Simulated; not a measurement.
# O2Na5SNi, PBE: a self-consistent calculation at fixed positions

Program: an electronic-structure code (development build), plane waves with its own PAW datasets. The cell is strained, with displaced atoms. It was generated, and needn't be a real material.

## Input

Lengths are in Å, energies in eV and positions fractional. Keys for the starting density, mixing and convergence are left out.

```yaml
crystal:
  lattice:
    - [4.274789, -0.033138, 0.049561]
    - [-0.033138, 4.645058, 0.002507]
    - [0.088062, 0.004454, 7.845143]
  atoms:
    - { symbol: O, position: [0.008863, 0.981911, 0.226068] }
    - { symbol: O, position: [0.013315, 0.991276, 0.782378] }
    - { symbol: Na, position: [0.986351, 0.492192, 0.265309] }
    - { symbol: Na, position: [0.486187, 0.995005, 0.245984] }
    - { symbol: Na, position: [0.992873, 0.498547, 0.75253] }
    - { symbol: Na, position: [0.502967, 0.994269, 0.739906] }
    - { symbol: S, position: [0.505107, 0.501606, 0.501419] }
    - { symbol: Na, position: [0.002067, 0.005141, 0.499659] }
    - { symbol: Ni, position: [0.017515, 0.003776, 0.003704] }
kpoints:
  mp_grid: { grid: [4, 4, 3], shift: [0.0, 0.0, 0.5] }
magnetization:
  spin_polarized: false
scf:
  occupations: { method: fermi_dirac }
  lower_state_search: "off"
hamiltonian:
  pseudopotentials: { kind: paw }
  xc: pbe
basis:
  ecutwfc: 420
```

## Result

- Free energy: -15312.9280 eV per cell, -1701.4364 eV per atom (its zero depends on the PAW datasets)
- Energy extrapolated to zero smearing: -15312.8176 eV per cell
- Valence electrons: 81
- k-points at the start of the run: 26
- Spin: not polarised

Electrons near each atom are the smooth valence density's integral over a sphere (radii in Å: O 0.95, Na 1.40, S 1.32, Ni 1.38). The spheres may overlap, only waves up to 11 Å⁻¹ are summed, and the values aren't ionic charges.

| Atom | Electrons |
|---|---|
| O 1 | 5.73 |
| O 2 | 5.72 |
| Na 3 | 8.41 |
| Na 4 | 8.58 |
| Na 5 | 8.38 |
| Na 6 | 8.55 |
| S 7 | 5.30 |
| Na 8 | 8.49 |
| Ni 9 | 18.47 |

Long-wave Fourier components of the smooth valence density, as its integral over the cell times exp(-iG·r), in electrons:

| h k l | d, Å | Re | Im |
|---|---|---|---|
| 0 0 1 | 7.844 | 4.28 | -0.40 |
| 0 1 0 | 4.645 | 30.0 | 0.41 |
| 1 0 0 | 4.274 | 29.4 | -1.95 |
| 0 1 1 | 3.999 | 14.0 | -0.50 |
| 0 1 -1 | 3.994 | 14.0 | 0.48 |
| 0 0 2 | 3.922 | -12.6 | 0.12 |
| 1 0 1 | 3.789 | 12.5 | -2.31 |
| 1 0 -1 | 3.717 | 13.1 | -1.46 |
| 1 -1 0 | 3.168 | 5.65 | -3.07 |
| 1 1 0 | 3.122 | 5.60 | -4.32 |
| 0 1 2 | 2.998 | 9.01 | -4.08 |
| 0 1 -2 | 2.994 | 8.73 | 1.43 |
| 1 -1 1 | 2.954 | 5.53 | -1.81 |
| 1 0 2 | 2.923 | 8.85 | 1.23 |

This state isn't known to be the ground state.
